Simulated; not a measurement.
# Cd4N8Br8, a composed functional: a self-consistent calculation at fixed positions

Program: an electronic-structure code (development build), plane waves with its own PAW datasets. The cell is strained, with displaced atoms. It was generated, and needn't be a real material.

## Input

Lengths are in Å, energies in eV and positions fractional. Keys for the starting density, mixing and convergence are left out.

```yaml
crystal:
  lattice:
    - [8.370171, 8.669634, 0.096704]
    - [4.268972, -4.418704, 0.012855]
    - [-0.059131, -0.034293, -8.324596]
  atoms:
    - { symbol: Cd, position: [0.005304, 0.994258, 0.985725] }
    - { symbol: Cd, position: [0.982428, 0.00074, 0.497573] }
    - { symbol: Cd, position: [0.501129, 0.004808, 0.998913] }
    - { symbol: Cd, position: [0.496856, 0.990494, 0.487104] }
    - { symbol: "N", position: [0.117982, 0.765185, 0.011006] }
    - { symbol: "N", position: [0.120379, 0.731471, 0.519793] }
    - { symbol: "N", position: [0.637682, 0.754113, 0.998804] }
    - { symbol: "N", position: [0.619427, 0.775343, 0.481731] }
    - { symbol: "N", position: [0.374329, 0.23541, 0.991046] }
    - { symbol: "N", position: [0.373914, 0.21935, 0.49634] }
    - { symbol: "N", position: [0.874358, 0.220008, 0.020534] }
    - { symbol: "N", position: [0.880799, 0.225804, 0.500184] }
    - { symbol: Br, position: [0.119759, 0.245707, 0.253966] }
    - { symbol: Br, position: [0.123954, 0.240444, 0.742117] }
    - { symbol: Br, position: [0.612227, 0.235379, 0.239612] }
    - { symbol: Br, position: [0.613485, 0.227183, 0.735703] }
    - { symbol: Br, position: [0.375944, 0.785162, 0.228885] }
    - { symbol: Br, position: [0.381692, 0.759768, 0.737611] }
    - { symbol: Br, position: [0.859235, 0.771457, 0.243455] }
    - { symbol: Br, position: [0.877645, 0.776338, 0.764016] }
kpoints:
  mp_grid: { grid: [2, 3, 2], shift: [0.5, 0.5, 0.0] }
magnetization:
  spin_polarized: false
scf:
  occupations: { method: fermi_dirac, width: 0.0708 }
  lower_state_search: "off"
hamiltonian:
  pseudopotentials: { kind: paw }
  xc: { exchange: slater, correlation: lyp }
basis:
  ecutwfc: 420
```

## Result

- Free energy: -56362.9678 eV per cell, -2818.1484 eV per atom (its zero depends on the PAW datasets)
- Energy extrapolated to zero smearing: -56362.4474 eV per cell
- Valence electrons: 176
- k-points at the start of the run: 6
- Spin: not polarised

Electrons near each atom are the smooth valence density's integral over a sphere (radii in Å: Cd 1.40, N 1.02, Br 1.40). The spheres may overlap, only waves up to 11 Å⁻¹ are summed, and the values aren't ionic charges.

| Atom | Electrons |
|---|---|
| Cd 1 | 18.89 |
| Cd 2 | 18.92 |
| Cd 3 | 18.73 |
| Cd 4 | 18.92 |
| N 5 | 4.20 |
| N 6 | 4.04 |
| N 7 | 4.06 |
| N 8 | 4.19 |
| N 9 | 4.12 |
| N 10 | 4.15 |
| N 11 | 4.11 |
| N 12 | 4.30 |
| Br 13 | 5.75 |
| Br 14 | 5.77 |
| Br 15 | 5.81 |
| Br 16 | 5.80 |
| Br 17 | 5.81 |
| Br 18 | 5.78 |
| Br 19 | 5.75 |
| Br 20 | 5.82 |

Long-wave Fourier components of the smooth valence density, as its integral over the cell times exp(-iG·r), in electrons:

| h k l | d, Å | Re | Im |
|---|---|---|---|
| 1 0 0 | 12.042 | -0.69 | 1.52 |
| 0 0 1 | 8.324 | 0.52 | -0.68 |
| 1 0 -1 | 6.899 | -1.18 | -4.05 |
| 1 0 1 | 6.796 | 1.86 | 1.85 |
| 0 1 0 | 6.140 | 79.4 | 0.96 |
| 2 0 0 | 6.021 | 72.3 | 3.23 |
| 1 -1 0 | 5.549 | 0.25 | 2.38 |
| 1 1 0 | 5.395 | -2.54 | 2.63 |
| 0 1 -1 | 4.952 | 0.55 | 1.16 |
| 0 1 1 | 4.930 | -0.07 | 0.25 |
| 2 0 -1 | 4.916 | -1.14 | -5.49 |
| 2 0 1 | 4.842 | -0.52 | -3.23 |
| 1 -1 -1 | 4.624 | 0.97 | -8.32 |
| 1 -1 1 | 4.610 | 2.51 | -2.94 |

This state isn't known to be the ground state.
